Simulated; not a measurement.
# P2S2Mo2, PBEsol: a self-consistent calculation at fixed positions

Program: an electronic-structure code (development build), plane waves with its own PAW datasets. The cell is a known structure type with other elements put in, then strained and with its atoms displaced. It was generated, and needn't be a real material.

## Input

Lengths are in Å, energies in eV and positions fractional. Keys for the starting density, mixing and convergence are left out.

```yaml
crystal:
  lattice:
    - [3.703496, 0.005489, 0.022479]
    - [0.005489, 3.699597, -0.002985]
    - [0.047051, -0.006249, 7.765068]
  atoms:
    - { symbol: P, position: [0.006909, 0.039221, 0.001557] }
    - { symbol: P, position: [0.507175, 0.545774, 0.018551] }
    - { symbol: S, position: [0.479076, 0.972049, 0.661068] }
    - { symbol: S, position: [0.022696, 0.500601, 0.367953] }
    - { symbol: Mo, position: [0.496101, 0.012024, 0.281942], spin: 2, spin_axis: [0.45045, -5.0e-05, 0.8928] }
    - { symbol: Mo, position: [0.970412, 0.562605, 0.739631], spin: 2, spin_axis: [0.44394, 0.00138, -0.89605] }
kpoints:
  mp_grid: { grid: [5, 5, 3], shift: [0.5, 0.5, 0.5] }
magnetization:
  noncollinear: true
  spin_orbit: false
scf:
  occupations: { method: fermi_dirac }
hamiltonian:
  pseudopotentials: { kind: paw }
  xc: pbesol
basis:
  ecutwfc: 420
```

## Result

- Free energy: -13043.7225 eV per cell, -2173.9538 eV per atom (its zero depends on the PAW datasets)
- Energy extrapolated to zero smearing: -13043.6281 eV per cell
- Valence electrons: 50
- k-points at the start of the run: 38
- Spin: spinor wavefunctions
- Total spin moment of the cell: about (3.1, 0.0, 0.2) μB

Electrons near each atom are the smooth valence density's integral over a sphere (radii in Å: P 1.39, S 1.32, Mo 1.40). The spheres may overlap, only waves up to 11 Å⁻¹ are summed, and the values aren't ionic charges. The spin moments are the program's own, under a smooth weight round each atom that overlaps its neighbours', so an atom can show some of a neighbour's spin and they needn't add up to the total.

| Atom | Electrons | Spin moment (x, y, z), μB |
|---|---|---|
| P 1 | 4.43 | 0.01, 0.00, 0.00 |
| P 2 | 4.44 | 0.01, 0.00, 0.00 |
| S 3 | 5.32 | 0.03, 0.00, 0.00 |
| S 4 | 5.26 | 0.03, 0.00, 0.00 |
| Mo 5 | 12.32 | 1.25, 0.00, 0.09 |
| Mo 6 | 12.42 | 1.00, 0.00, 0.07 |

Long-wave Fourier components of the smooth valence density, as its integral over the cell times exp(-iG·r), in electrons:

| h k l | d, Å | Re | Im |
|---|---|---|---|
| 0 0 1 | 7.765 | -1.21 | 0.27 |
| 0 0 2 | 3.882 | -14.9 | 2.17 |
| 1 0 0 | 3.703 | -0.16 | 0.53 |
| 0 1 0 | 3.700 | 0.66 | 3.63 |
| 1 0 1 | 3.358 | -1.05 | 12.6 |
| 0 1 -1 | 3.342 | 3.67 | 10.8 |
| 0 1 1 | 3.338 | -5.00 | -11.4 |
| 1 0 -1 | 3.327 | 2.50 | -11.6 |
| 1 0 2 | 2.696 | 0.70 | -0.14 |
| 0 1 -2 | 2.680 | -1.67 | -1.98 |
| 0 1 2 | 2.676 | 0.24 | -2.58 |
| 1 0 -2 | 2.664 | 0.10 | -1.69 |
| 1 1 0 | 2.621 | -14.5 | 0.66 |
| 1 -1 0 | 2.613 | -13.5 | -3.39 |

This state isn't known to be the ground state.
